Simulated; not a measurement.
# K2Al2Si2O8, r2SCAN: a self-consistent calculation at fixed positions

Program: an electronic-structure code (development build), plane waves with its own PAW datasets. The cell is strained, with displaced atoms. It was generated, and needn't be a real material.

## Input

Lengths are in Å, energies in eV and positions fractional. Keys for the starting density, mixing and convergence are left out.

```yaml
crystal:
  lattice:
    - [2.689446, 4.548014, -0.13954]
    - [-2.53338, 4.45791, -0.044557]
    - [-0.160349, -0.179435, 8.644045]
  atoms:
    - { symbol: K, position: [0.043309, 0.986518, 0.266438] }
    - { symbol: K, position: [0.993766, 0.022757, 0.756842] }
    - { symbol: Al, position: [0.325326, 0.325878, 0.052239] }
    - { symbol: Al, position: [0.647246, 0.679598, 0.556404] }
    - { symbol: Si, position: [0.329388, 0.307934, 0.434517] }
    - { symbol: Si, position: [0.691048, 0.635275, 0.93503] }
    - { symbol: O, position: [0.627262, 0.424581, 0.005031] }
    - { symbol: O, position: [0.981081, 0.625797, 0.040813] }
    - { symbol: O, position: [0.427157, 0.010397, 0.001868] }
    - { symbol: O, position: [0.993852, 0.579534, 0.505438] }
    - { symbol: O, position: [0.58852, 0.384163, 0.487335] }
    - { symbol: O, position: [0.41736, 0.981664, 0.488227] }
    - { symbol: O, position: [0.284215, 0.326474, 0.222602] }
    - { symbol: O, position: [0.659691, 0.70183, 0.749214] }
kpoints:
  mp_grid: { grid: [4, 4, 2], shift: [0.5, 0.5, 0.0] }
magnetization:
  spin_polarized: false
scf:
  occupations: { method: fermi_dirac }
  lower_state_search: "off"
hamiltonian:
  pseudopotentials: { kind: paw }
  xc: r2scan
basis:
  ecutwfc: 500
```

## Result

- Free energy: -10007.1365 eV per cell, -714.7955 eV per atom (its zero depends on the PAW datasets)
- Energy extrapolated to zero smearing: -10007.1365 eV per cell
- Valence electrons: 80
- k-points at the start of the run: 16
- Spin: not polarised

Electrons near each atom are the smooth valence density's integral over a sphere (radii in Å: K 1.40, Al 1.40, Si 1.40, O 0.95). The spheres may overlap, only waves up to 11 Å⁻¹ are summed, and the values aren't ionic charges.

| Atom | Electrons |
|---|---|
| K 1 | 7.85 |
| K 2 | 7.82 |
| Al 3 | 6.54 |
| Al 4 | 5.83 |
| Si 5 | 6.25 |
| Si 6 | 7.25 |
| O 7 | 6.02 |
| O 8 | 5.89 |
| O 9 | 5.96 |
| O 10 | 5.85 |
| O 11 | 5.91 |
| O 12 | 6.10 |
| O 13 | 5.96 |
| O 14 | 5.97 |

Long-wave Fourier components of the smooth valence density, as the integral over the cell of the density times exp(-iG·r), in electrons:

| h k l | d, Å | Re | Im |
|---|---|---|---|
| 0 0 1 | 8.634 | 0.48 | -2.41 |
| 1 0 0 | 4.581 | -1.24 | 0.27 |
| 1 1 0 | 4.498 | -6.26 | -3.24 |
| 0 1 0 | 4.450 | -0.67 | 0.31 |
| 0 0 2 | 4.317 | 12.6 | -0.67 |
| 1 0 -1 | 4.136 | 13.4 | 3.89 |
| 1 1 -1 | 4.057 | -10.2 | -2.44 |
| 0 1 1 | 3.972 | -10.3 | 2.55 |
| 1 0 1 | 3.962 | -12.7 | 0.27 |
| 0 1 -1 | 3.938 | 8.48 | -0.29 |
| 1 1 1 | 3.925 | 7.87 | 0.69 |
| 1 0 -2 | 3.226 | -13.8 | 5.72 |
| 1 1 -2 | 3.179 | -14.6 | -3.04 |
| 0 1 2 | 3.115 | -12.2 | 3.86 |

This state isn't known to be the ground state.
